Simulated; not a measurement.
# Pr4O8Ga4, PBE: a self-consistent calculation at fixed positions

Program: an electronic-structure code (development build), plane waves with its own PAW datasets. The cell is a known structure type with other elements put in, then strained and with its atoms displaced. It was generated, and needn't be a real material.

## Input

Lengths are in Å, energies in eV and positions fractional. Keys for the starting density, mixing and convergence are left out.

```yaml
crystal:
  lattice:
    - [6.066998, 0.02403, 0.006751]
    - [0.02836, 7.139129, -0.000499]
    - [0.006263, -0.000392, 5.585741]
  atoms:
    - { symbol: Pr, position: [0.413314, 0.124212, 0.512571] }
    - { symbol: Pr, position: [0.582945, 0.87525, 0.009971] }
    - { symbol: Pr, position: [0.086398, 0.626242, 0.001714] }
    - { symbol: Pr, position: [0.914827, 0.377403, 0.514347] }
    - { symbol: O, position: [0.059914, 0.105022, 0.372848] }
    - { symbol: O, position: [0.933085, 0.888223, 0.865392] }
    - { symbol: O, position: [0.425554, 0.611365, 0.873724] }
    - { symbol: O, position: [0.564964, 0.38763, 0.380734] }
    - { symbol: Ga, position: [0.0846, 0.127786, 0.996327] }
    - { symbol: Ga, position: [0.90713, 0.873891, 0.503869] }
    - { symbol: Ga, position: [0.414902, 0.629422, 0.497204] }
    - { symbol: Ga, position: [0.58405, 0.375419, 0.004404] }
    - { symbol: O, position: [0.408885, 0.136112, 0.886754] }
    - { symbol: O, position: [0.593293, 0.85827, 0.389902] }
    - { symbol: O, position: [0.093219, 0.636054, 0.4008] }
    - { symbol: O, position: [0.902868, 0.361399, 0.893387] }
kpoints:
  mp_grid: { grid: [3, 3, 3], shift: [0.0, 0.0, 0.0] }
magnetization:
  spin_polarized: false
scf:
  occupations: { method: fermi_dirac }
  lower_state_search: "off"
hamiltonian:
  pseudopotentials: { kind: paw }
  xc: pbe
basis:
  ecutwfc: 420
```

## Result

- Free energy: -47414.7222 eV per cell, -2963.4201 eV per atom (its zero depends on the PAW datasets)
- Energy extrapolated to zero smearing: -47414.0829 eV per cell
- Valence electrons: 152
- k-points at the start of the run: 14
- Spin: not polarised

Electrons near each atom are the smooth valence density's integral over a sphere (radii in Å: Pr 1.40, O 0.95, Ga 1.40). The spheres may overlap, only waves up to 11 Å⁻¹ are summed, and the values aren't ionic charges.

| Atom | Electrons |
|---|---|
| Pr 1 | 10.81 |
| Pr 2 | 10.80 |
| Pr 3 | 10.78 |
| Pr 4 | 10.81 |
| O 5 | 5.70 |
| O 6 | 5.72 |
| O 7 | 5.73 |
| O 8 | 5.72 |
| Ga 9 | 12.22 |
| Ga 10 | 12.32 |
| Ga 11 | 12.28 |
| Ga 12 | 12.22 |
| O 13 | 5.76 |
| O 14 | 5.76 |
| O 15 | 5.72 |
| O 16 | 5.75 |

Long-wave Fourier components of the smooth valence density, as its integral over the cell times exp(-iG·r), in electrons:

| h k l | d, Å | Re | Im |
|---|---|---|---|
| 0 1 0 | 7.139 | 0.07 | 0.58 |
| 1 0 0 | 6.067 | -0.32 | 0.26 |
| 0 0 1 | 5.586 | -0.51 | 1.61 |
| 1 1 0 | 4.641 | 7.97 | 0.08 |
| 1 -1 0 | 4.605 | 7.79 | 0.67 |
| 0 1 -1 | 4.399 | -1.94 | -9.94 |
| 0 1 1 | 4.399 | 1.69 | -9.45 |
| 1 0 1 | 4.114 | 0.45 | 0.67 |
| 1 0 -1 | 4.105 | -0.46 | -1.98 |
| 1 1 1 | 3.573 | 0.46 | -6.08 |
| 0 2 0 | 3.570 | -0.43 | 0.00 |
| 1 1 -1 | 3.567 | 0.53 | -4.88 |
| 1 -1 1 | 3.556 | 0.87 | -5.65 |
| 1 -1 -1 | 3.550 | -1.57 | -4.60 |

This state isn't known to be the ground state.
